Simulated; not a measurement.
# Pb3Pt4, PBEsol with spin-orbit coupling: a self-consistent calculation at fixed positions

Program: an electronic-structure code (development build), plane waves with its own PAW datasets. The cell is a crystal's, with a point defect. It was generated, and needn't be a real material.

## Input

Lengths are in Å, energies in eV and positions fractional. Keys for the starting density, mixing and convergence are left out.

```yaml
crystal:
  lattice:
    - [6.21521, 3.615054, -0.046124]
    - [-2.116242, 3.692139, -0.024741]
    - [-0.013728, -0.044609, 5.39252]
  atoms:
    - { symbol: Pb, position: [0.986583, 0.05197, 0.985948] }
    - { symbol: Pb, position: [0.53288, 0.540527, 0.998813] }
    - { symbol: Pb, position: [0.517791, 0.555496, 0.537907] }
    - { symbol: Pt, position: [0.143848, 0.491892, 0.262868] }
    - { symbol: Pt, position: [0.679779, 0.01827, 0.243427] }
    - { symbol: Pt, position: [0.317063, 0.132033, 0.664971] }
    - { symbol: Pt, position: [0.798147, 0.584004, 0.743746] }
kpoints:
  mp_grid: { grid: [3, 4, 4], shift: [0.0, 0.5, 0.0] }
magnetization:
  noncollinear: true
  spin_orbit: true
scf:
  occupations: { method: fermi_dirac, width: 0.0401 }
hamiltonian:
  pseudopotentials: { kind: paw_fr }
  xc: pbesol
basis:
  ecutwfc: 420
```

## Result

- Free energy: -85041.2064 eV per cell, -12148.7438 eV per atom (its zero depends on the PAW datasets)
- Energy extrapolated to zero smearing: -85041.1936 eV per cell
- Valence electrons: 114
- k-points at the start of the run: 24
- Spin: spinor wavefunctions, with every site's spin moment under 0.01 μB

Electrons near each atom are the smooth valence density's integral over a sphere (radii in Å: Pb 1.40, Pt 1.40). The spheres may overlap, only waves up to 11 Å⁻¹ are summed, and the values aren't ionic charges.

| Atom | Electrons |
|---|---|
| Pb 1 | 12.17 |
| Pb 2 | 12.52 |
| Pb 3 | 12.74 |
| Pt 4 | 16.71 |
| Pt 5 | 16.96 |
| Pt 6 | 16.91 |
| Pt 7 | 17.29 |

Long-wave Fourier components of the smooth valence density, as its integral over the cell times exp(-iG·r), in electrons:

| h k l | d, Å | Re | Im |
|---|---|---|---|
| 1 0 0 | 7.189 | -10.6 | 7.53 |
| 0 0 1 | 5.392 | 2.50 | 1.61 |
| 1 0 -1 | 4.340 | 12.7 | 14.2 |
| 1 0 1 | 4.287 | 10.4 | 4.15 |
| 0 1 0 | 4.255 | -12.2 | -2.90 |
| 1 1 0 | 3.672 | -9.27 | -1.03 |
| 1 -1 0 | 3.652 | 19.6 | 3.22 |
| 2 0 0 | 3.595 | -4.31 | -9.41 |
| 0 1 -1 | 3.359 | 5.97 | 5.56 |
| 0 1 1 | 3.322 | 4.21 | -3.63 |
| 1 1 -1 | 3.059 | -16.5 | 3.95 |
| 1 -1 1 | 3.029 | 42.0 | 27.6 |
| 1 -1 -1 | 3.019 | -31.5 | -13.8 |
| 1 1 1 | 3.012 | 43.0 | -4.00 |

This state isn't known to be the ground state.
